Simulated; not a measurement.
# La2Fe2As2O2, PBE +U: a self-consistent calculation at fixed positions

Program: an electronic-structure code (development build), plane waves with its own PAW datasets. The cell is strained, with displaced atoms. It was generated, and needn't be a real material.

## Input

Lengths are in Å, energies in eV and positions fractional. Keys for the starting density, mixing and convergence are left out.

```yaml
crystal:
  lattice:
    - [3.933907, -0.027392, -0.007456]
    - [-0.027392, 3.908882, -0.003884]
    - [-0.016151, -0.008413, 8.553715]
  atoms:
    - { symbol: La, position: [0.254125, 0.232503, 0.13508], spin: 0.0 }
    - { symbol: La, position: [0.739139, 0.743422, 0.86178], spin: 0.0 }
    - { symbol: Fe, position: [0.74059, 0.249997, 0.498457], spin: 4.0 }
    - { symbol: Fe, position: [0.26139, 0.745084, 0.50421], spin: -4.0 }
    - { symbol: As, position: [0.250543, 0.255477, 0.649142], spin: 0.0 }
    - { symbol: As, position: [0.754427, 0.75099, 0.348429], spin: 0.0 }
    - { symbol: O, position: [0.756774, 0.25067, 0.00772], spin: 0.0 }
    - { symbol: O, position: [0.248904, 0.739833, 0.003971], spin: 0.0 }
kpoints:
  mp_grid: { grid: [5, 5, 2], shift: [0.0, 0.0, 0.0] }
magnetization:
  spin_polarized: true
scf:
  occupations: { method: fermi_dirac }
hamiltonian:
  pseudopotentials: { kind: paw }
  xc: pbe
  hubbard:
    projectors: all-electron-ortho-atomic
    sites: [{ species: Fe, l: d, u_eff: 6.44 }]
basis:
  ecutwfc: 420
```

## Result

- Free energy: -32309.9627 eV per cell, -4038.7453 eV per atom (its zero depends on the PAW datasets)
- Energy extrapolated to zero smearing: -32309.9284 eV per cell
- Valence electrons: 96
- k-points at the start of the run: 26
- Spin: collinear
- Total spin moment of the cell: about 0.0 μB

Electrons near each atom are the smooth valence density's integral over a sphere (radii in Å: La 1.40, Fe 1.40, As 1.40, O 0.95). The spheres may overlap, only waves up to 11 Å⁻¹ are summed, and the values aren't ionic charges. The spin moments are the program's own, from other spheres that don't overlap.

| Atom | Electrons | Spin moment, μB |
|---|---|---|
| La 1 | 8.50 | 0.00 |
| La 2 | 8.40 | 0.00 |
| Fe 3 | 15.94 | 2.71 |
| Fe 4 | 15.94 | -2.70 |
| As 5 | 14.56 | 0.01 |
| As 6 | 14.50 | -0.02 |
| O 7 | 5.79 | 0.00 |
| O 8 | 5.79 | 0.00 |

Long-wave Fourier components of the smooth valence density, as its integral over the cell times exp(-iG·r), in electrons:

| h k l | d, Å | Re | Im |
|---|---|---|---|
| 0 0 1 | 8.554 | -23.0 | -0.19 |
| 0 0 2 | 4.277 | 27.8 | -1.42 |
| 1 0 0 | 3.934 | -1.72 | -0.03 |
| 0 1 0 | 3.909 | -0.66 | 0.00 |
| 1 0 -1 | 3.579 | -9.43 | 0.50 |
| 1 0 1 | 3.569 | 12.2 | -0.47 |
| 0 1 -1 | 3.558 | -9.17 | 1.03 |
| 0 1 1 | 3.552 | 10.0 | -0.90 |
| 1 0 -2 | 2.901 | 25.7 | -0.56 |
| 1 0 2 | 2.890 | -28.2 | -0.27 |
| 0 1 -2 | 2.888 | 25.0 | -0.29 |
| 0 1 2 | 2.882 | -26.0 | -0.59 |
| 0 0 3 | 2.851 | -1.09 | -0.17 |
| 1 -1 0 | 2.792 | -4.19 | 0.60 |

This state isn't known to be the ground state.
